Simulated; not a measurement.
# Rb4P6, r2SCAN: a self-consistent calculation at fixed positions

Program: an electronic-structure code (development build), plane waves with its own PAW datasets. The cell is strained, with displaced atoms. It was generated, and needn't be a real material.

## Input

Lengths are in Å, energies in eV and positions fractional. Keys for the starting density, mixing and convergence are left out.

```yaml
crystal:
  lattice:
    - [-4.732131, 0.011607, 4.639069]
    - [4.629156, 0.02217, 4.528883]
    - [-0.043473, 7.460018, 4.611397]
  atoms:
    - { symbol: Rb, position: [0.69748, 0.280325, 0.012768] }
    - { symbol: Rb, position: [0.277458, 0.723307, 0.006865] }
    - { symbol: Rb, position: [0.752205, 0.245464, 0.492301] }
    - { symbol: Rb, position: [0.248668, 0.75866, 0.512197] }
    - { symbol: P, position: [0.147079, 0.135021, 0.134916] }
    - { symbol: P, position: [0.287528, 0.265398, 0.855315] }
    - { symbol: P, position: [0.856385, 0.872658, 0.858992] }
    - { symbol: P, position: [0.724005, 0.725474, 0.160611] }
    - { symbol: P, position: [0.850983, 0.849422, 0.293893] }
    - { symbol: P, position: [0.157258, 0.122477, 0.723845] }
kpoints:
  mp_grid: { grid: [3, 3, 3], shift: [0.0, 0.5, 0.5] }
magnetization:
  spin_polarized: false
scf:
  occupations: { method: fermi_dirac }
  lower_state_search: "off"
hamiltonian:
  pseudopotentials: { kind: paw }
  xc: r2scan
basis:
  ecutwfc: 500
```

## Result

- Free energy: -17672.2406 eV per cell, -1767.2241 eV per atom (its zero depends on the PAW datasets)
- Energy extrapolated to zero smearing: -17672.2395 eV per cell
- Valence electrons: 66
- k-points at the start of the run: 14
- Spin: not polarised

Electrons near each atom are the smooth valence density's integral over a sphere (radii in Å: Rb 1.40, P 1.39). The spheres may overlap, only waves up to 11 Å⁻¹ are summed, and the values aren't ionic charges.

| Atom | Electrons |
|---|---|
| Rb 1 | 7.48 |
| Rb 2 | 7.50 |
| Rb 3 | 7.46 |
| Rb 4 | 7.46 |
| P 5 | 4.72 |
| P 6 | 4.87 |
| P 7 | 4.63 |
| P 8 | 4.80 |
| P 9 | 4.78 |
| P 10 | 4.78 |

Long-wave Fourier components of the smooth valence density, as its integral over the cell times exp(-iG·r), in electrons:

| h k l | d, Å | Re | Im |
|---|---|---|---|
| 0 0 1 | 7.443 | 8.69 | -0.78 |
| 1 0 1 | 6.061 | 6.59 | -0.99 |
| 1 0 0 | 6.045 | 4.41 | -0.42 |
| 0 1 1 | 5.952 | 5.33 | 0.31 |
| 0 1 0 | 5.923 | 7.52 | 0.33 |
| 1 -1 0 | 4.680 | -4.04 | -2.24 |
| 1 1 1 | 4.583 | -4.54 | 0.87 |
| 1 0 2 | 3.979 | -8.02 | -0.09 |
| 1 -1 -1 | 3.966 | 5.96 | -1.21 |
| 1 0 -1 | 3.965 | -8.57 | -0.81 |
| 1 -1 1 | 3.958 | 6.81 | -0.56 |
| 0 1 2 | 3.951 | -4.99 | -0.12 |
| 0 1 -1 | 3.925 | -5.83 | -1.45 |
| 1 1 2 | 3.916 | 15.2 | -1.00 |

This state isn't known to be the ground state.
